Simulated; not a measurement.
# F6KTl2Mo, HSE06: a self-consistent calculation at fixed positions

Program: an electronic-structure code (development build), plane waves with its own PAW datasets. The cell matches entry 1527541 of the Crystallography Open Database, at 0.999 times its volume per atom.

## Input

Lengths are in Å, energies in eV and positions fractional. Keys for the starting density, mixing and convergence are left out.

```yaml
crystal:
  lattice:
    - [0.0, 4.486645, 4.486645]
    - [4.486645, 0.0, 4.486645]
    - [4.486645, 4.486645, 0.0]
  atoms:
    - { symbol: F, position: [0.773, 0.227, 0.227] }
    - { symbol: F, position: [0.227, 0.773, 0.227] }
    - { symbol: F, position: [0.227, 0.773, 0.773] }
    - { symbol: F, position: [0.773, 0.227, 0.773] }
    - { symbol: F, position: [0.227, 0.227, 0.773] }
    - { symbol: F, position: [0.773, 0.773, 0.227] }
    - { symbol: K, position: [0.5, 0.5, 0.5] }
    - { symbol: Tl, position: [0.25, 0.25, 0.25] }
    - { symbol: Tl, position: [0.75, 0.75, 0.75] }
    - { symbol: Mo, position: [0.0, 0.0, 0.0] }
kpoints:
  mp_grid: { grid: [2, 2, 2], shift: [0, 0, 0] }
magnetization:
  spin_polarized: false
scf:
  occupations: { method: methfessel_paxton, width: 0.1846 }
hamiltonian:
  pseudopotentials: { kind: paw }
  xc: hse06
basis:
  ecutwfc: 420
```

## Result

The hybrid ran on the mesh above. Its free energy and density were then corrected to a 4×4×4 mesh, by adding the change that a PBE run showed between the two meshes.

- Free energy: -34243.4619 eV per cell, -3424.3462 eV per atom (its zero depends on the PAW datasets)
- Valence electrons: 91
- k-points at the start of the run: 3
- Spin: not polarised

Electrons near each atom are the smooth valence density's integral over a sphere (radii in Å: F 0.96, K 1.40, Tl 1.40, Mo 1.40). The spheres may overlap, only waves up to 11 Å⁻¹ are summed, and the values aren't ionic charges.

| Atom | Electrons |
|---|---|
| F 1 | 6.75 |
| F 2 | 6.75 |
| F 3 | 6.75 |
| F 4 | 6.75 |
| F 5 | 6.75 |
| F 6 | 6.75 |
| K 7 | 7.97 |
| Tl 8 | 11.06 |
| Tl 9 | 11.06 |
| Mo 10 | 12.87 |

Long-wave Fourier components of the smooth valence density, as its integral over the cell times exp(-iG·r), in electrons:

| h k l | d, Å | Re | Im |
|---|---|---|---|
| 0 0 1 | 5.181 | 9.53 | 0.00 |
| 0 1 0 | 5.181 | 9.53 | 0.00 |
| 1 0 0 | 5.181 | 9.53 | 0.00 |
| 1 1 1 | 5.181 | 9.53 | 0.00 |
| 0 1 1 | 4.487 | 11.5 | 0.00 |
| 1 0 1 | 4.487 | 11.5 | 0.00 |
| 1 1 0 | 4.487 | 11.5 | 0.00 |
| 0 1 -1 | 3.172 | 17.6 | 0.00 |
| 1 0 -1 | 3.172 | 17.6 | 0.00 |
| 1 1 2 | 3.172 | 17.6 | 0.00 |
| 1 2 1 | 3.172 | 17.6 | 0.00 |
| 1 -1 0 | 3.172 | 17.6 | 0.00 |
| 2 1 1 | 3.172 | 17.6 | 0.00 |
| 0 1 2 | 2.705 | 0.88 | 0.00 |

This state isn't known to be the ground state.
